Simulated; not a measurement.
# C2Cl2O4Pb2, PBE: a self-consistent calculation at fixed positions

Program: an electronic-structure code (development build), plane waves with its own PAW datasets. The cell matches entry 1532688 of the Crystallography Open Database, at 0.995 times its volume per atom.

## Input

Lengths are in Å, energies in eV and positions fractional. Keys for the starting density, mixing and convergence are left out.

```yaml
crystal:
  lattice:
    - [2.965456, 2.930666, 0.0]
    - [2.965456, -2.930666, 0.0]
    - [0.857637, 0.0, -9.365861]
  atoms:
    - { symbol: C, position: [0.633, 0.367, 0.5] }
    - { symbol: C, position: [0.367, 0.633, 0.5] }
    - { symbol: Cl, position: [0.273, 0.273, 0.8811] }
    - { symbol: Cl, position: [0.727, 0.727, 0.1189] }
    - { symbol: O, position: [0.788, 0.328, 0.6109] }
    - { symbol: O, position: [0.672, 0.212, 0.3891] }
    - { symbol: O, position: [0.212, 0.672, 0.3891] }
    - { symbol: O, position: [0.328, 0.788, 0.6109] }
    - { symbol: Pb, position: [0.7732, 0.7732, 0.777] }
    - { symbol: Pb, position: [0.2268, 0.2268, 0.223] }
kpoints:
  mp_grid: { grid: [4, 4, 2], shift: [0.0, 0.0, 0.0] }
magnetization:
  spin_polarized: false
scf:
  occupations: { method: fermi_dirac }
  lower_state_search: "off"
hamiltonian:
  pseudopotentials: { kind: paw }
  xc: pbe
basis:
  ecutwfc: 420
```

## Result

- Free energy: -28745.4546 eV per cell, -2874.5455 eV per atom (its zero depends on the PAW datasets)
- Energy extrapolated to zero smearing: -28745.4546 eV per cell
- Valence electrons: 74
- k-points at the start of the run: 14
- Spin: not polarised

Electrons near each atom are the smooth valence density's integral over a sphere (radii in Å: C 1.06, Cl 1.28, O 0.95, Pb 1.40). The spheres may overlap, only waves up to 11 Å⁻¹ are summed, and the values aren't ionic charges.

| Atom | Electrons |
|---|---|
| C 1 | 5.55 |
| C 2 | 5.55 |
| Cl 3 | 6.20 |
| Cl 4 | 6.20 |
| O 5 | 5.95 |
| O 6 | 5.95 |
| O 7 | 5.95 |
| O 8 | 5.95 |
| Pb 9 | 11.75 |
| Pb 10 | 11.75 |

Long-wave Fourier components of the smooth valence density, as its integral over the cell times exp(-iG·r), in electrons:

| h k l | d, Å | Re | Im |
|---|---|---|---|
| 0 0 1 | 9.366 | -11.3 | 0.00 |
| 0 0 2 | 4.683 | -8.91 | 0.00 |
| 0 1 0 | 4.160 | -4.77 | 0.00 |
| 1 0 0 | 4.160 | -4.77 | 0.00 |
| 1 0 1 | 3.896 | -7.36 | 0.00 |
| 0 1 1 | 3.896 | -7.36 | 0.00 |
| 0 1 -1 | 3.715 | 16.5 | 0.00 |
| 1 0 -1 | 3.715 | 16.5 | 0.00 |
| 1 0 2 | 3.214 | -2.49 | 0.00 |
| 0 1 2 | 3.214 | -2.49 | 0.00 |
| 0 0 3 | 3.122 | -7.35 | 0.00 |
| 0 1 -2 | 3.015 | -8.14 | 0.00 |
| 1 0 -2 | 3.015 | -8.14 | 0.00 |
| 1 1 0 | 2.953 | -3.24 | 0.00 |

This state isn't known to be the ground state.
